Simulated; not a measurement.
# Rh2IrGe2, PBE0: a self-consistent calculation at fixed positions

Program: an electronic-structure code (development build), plane waves with its own PAW datasets. The cell is a known structure type with other elements put in, at an estimated volume. It was generated, and needn't be a real material.

## Input

Lengths are in Å, energies in eV and positions fractional. Keys for the starting density, mixing and convergence are left out.

```yaml
crystal:
  lattice:
    - [0.0, 4.015864, 0.0]
    - [4.015864, 0.0, 0.0]
    - [2.007932, 2.007932, -4.720501]
  atoms:
    - { symbol: Rh, position: [0.75, 0.25, 0.5] }
    - { symbol: Rh, position: [0.25, 0.75, 0.5] }
    - { symbol: Ir, position: [0.0, 0.0, 0.0] }
    - { symbol: Ge, position: [0.375, 0.375, 0.25] }
    - { symbol: Ge, position: [0.625, 0.625, 0.75] }
kpoints:
  mp_grid: { grid: [3, 3, 3], shift: [0, 0, 0] }
magnetization:
  spin_polarized: false
scf:
  occupations: { method: fermi_dirac }
hamiltonian:
  pseudopotentials: { kind: paw }
  xc: pbe0
basis:
  ecutwfc: 420
```

## Result

The hybrid ran on the mesh above. Its free energy and density were then corrected to a 5×5×4 mesh, by adding the change that a PBE run showed between the two meshes.

- Free energy: -33333.9696 eV per cell, -6666.7939 eV per atom (its zero depends on the PAW datasets)
- Valence electrons: 79
- k-points at the start of the run: 6
- Spin: not polarised

Electrons near each atom are the smooth valence density's integral over a sphere (radii in Å: Rh 1.40, Ir 1.40, Ge 1.40). The spheres may overlap, only waves up to 11 Å⁻¹ are summed, and the values aren't ionic charges.

| Atom | Electrons |
|---|---|
| Rh 1 | 16.67 |
| Rh 2 | 16.67 |
| Ir 3 | 15.64 |
| Ge 4 | 13.62 |
| Ge 5 | 13.62 |

Long-wave Fourier components of the smooth valence density, as its integral over the cell times exp(-iG·r), in electrons:

| h k l | d, Å | Re | Im |
|---|---|---|---|
| 0 0 1 | 4.721 | -14.4 | 0.00 |
| 0 1 0 | 3.695 | -3.27 | 0.00 |
| 0 1 1 | 3.695 | -3.27 | 0.00 |
| 1 0 0 | 3.695 | -3.27 | 0.00 |
| 1 0 1 | 3.695 | -3.27 | 0.00 |
| 1 1 1 | 2.840 | 7.57 | 0.00 |
| 1 -1 0 | 2.840 | 7.57 | 0.00 |
| 0 1 2 | 2.477 | 20.1 | 0.00 |
| 0 1 -1 | 2.477 | 20.1 | 0.00 |
| 1 0 2 | 2.477 | 20.1 | 0.00 |
| 1 0 -1 | 2.477 | 20.1 | 0.00 |
| 1 1 0 | 2.433 | 25.1 | 0.00 |
| 1 1 2 | 2.433 | 25.2 | 0.00 |
| 1 -1 1 | 2.433 | 25.1 | 0.00 |

This state isn't known to be the ground state.
